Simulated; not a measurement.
# Sn3F, r2SCAN: a self-consistent calculation at fixed positions

Program: an electronic-structure code (development build), plane waves with its own PAW datasets. The cell is a crystal's, with a point defect. It was generated, and needn't be a real material.

## Input

Lengths are in Å, energies in eV and positions fractional. Keys for the starting density, mixing and convergence are left out.

```yaml
crystal:
  lattice:
    - [4.24967, 0.026537, 0.134117]
    - [0.026537, 4.534565, -0.095916]
    - [0.134117, -0.095916, 4.473583]
  atoms:
    - { symbol: Sn, position: [0.984484, 0.032864, 0.974626] }
    - { symbol: Sn, position: [0.035506, 0.50653, 0.499465] }
    - { symbol: Sn, position: [0.481176, 0.000692, 0.563029] }
    - { symbol: F, position: [0.52301, 0.51346, 0.994308] }
kpoints:
  mp_grid: { grid: [4, 4, 4], shift: [0.0, 0.0, 0.5] }
magnetization:
  spin_polarized: false
scf:
  occupations: { method: cold, width: 0.0104 }
  lower_state_search: "off"
hamiltonian:
  pseudopotentials: { kind: paw }
  xc: r2scan
basis:
  ecutwfc: 500
```

## Result

- Free energy: -18923.8981 eV per cell, -4730.9745 eV per atom (its zero depends on the PAW datasets)
- Energy extrapolated to zero smearing: -18923.8980 eV per cell
- Valence electrons: 49
- k-points at the start of the run: 32
- Spin: not polarised

Electrons near each atom are the smooth valence density's integral over a sphere (radii in Å: Sn 1.40, F 0.96). The spheres may overlap, only waves up to 11 Å⁻¹ are summed, and the values aren't ionic charges.

| Atom | Electrons |
|---|---|
| Sn 1 | 12.21 |
| Sn 2 | 12.14 |
| Sn 3 | 12.26 |
| F 4 | 6.66 |

Long-wave Fourier components of the smooth valence density, as its integral over the cell times exp(-iG·r), in electrons:

| h k l | d, Å | Re | Im |
|---|---|---|---|
| 0 1 0 | 4.531 | 4.10 | -1.25 |
| 0 0 1 | 4.464 | -3.53 | 5.94 |
| 1 0 0 | 4.243 | 3.78 | -1.58 |
| 0 1 -1 | 3.251 | 2.97 | -6.13 |
| 1 0 1 | 3.175 | 2.40 | 2.32 |
| 1 1 0 | 3.119 | -2.51 | -0.98 |
| 0 1 1 | 3.114 | 3.30 | 2.88 |
| 1 -1 0 | 3.076 | -2.77 | 2.63 |
| 1 0 -1 | 2.985 | 1.65 | 6.27 |
| 1 -1 1 | 2.625 | 25.5 | -0.13 |
| 1 1 1 | 2.576 | 25.5 | -4.41 |
| 1 1 -1 | 2.538 | 24.3 | -1.59 |
| 1 -1 -1 | 2.449 | 23.8 | 2.58 |
| 0 2 0 | 2.266 | 22.3 | -3.79 |

This state isn't known to be the ground state.
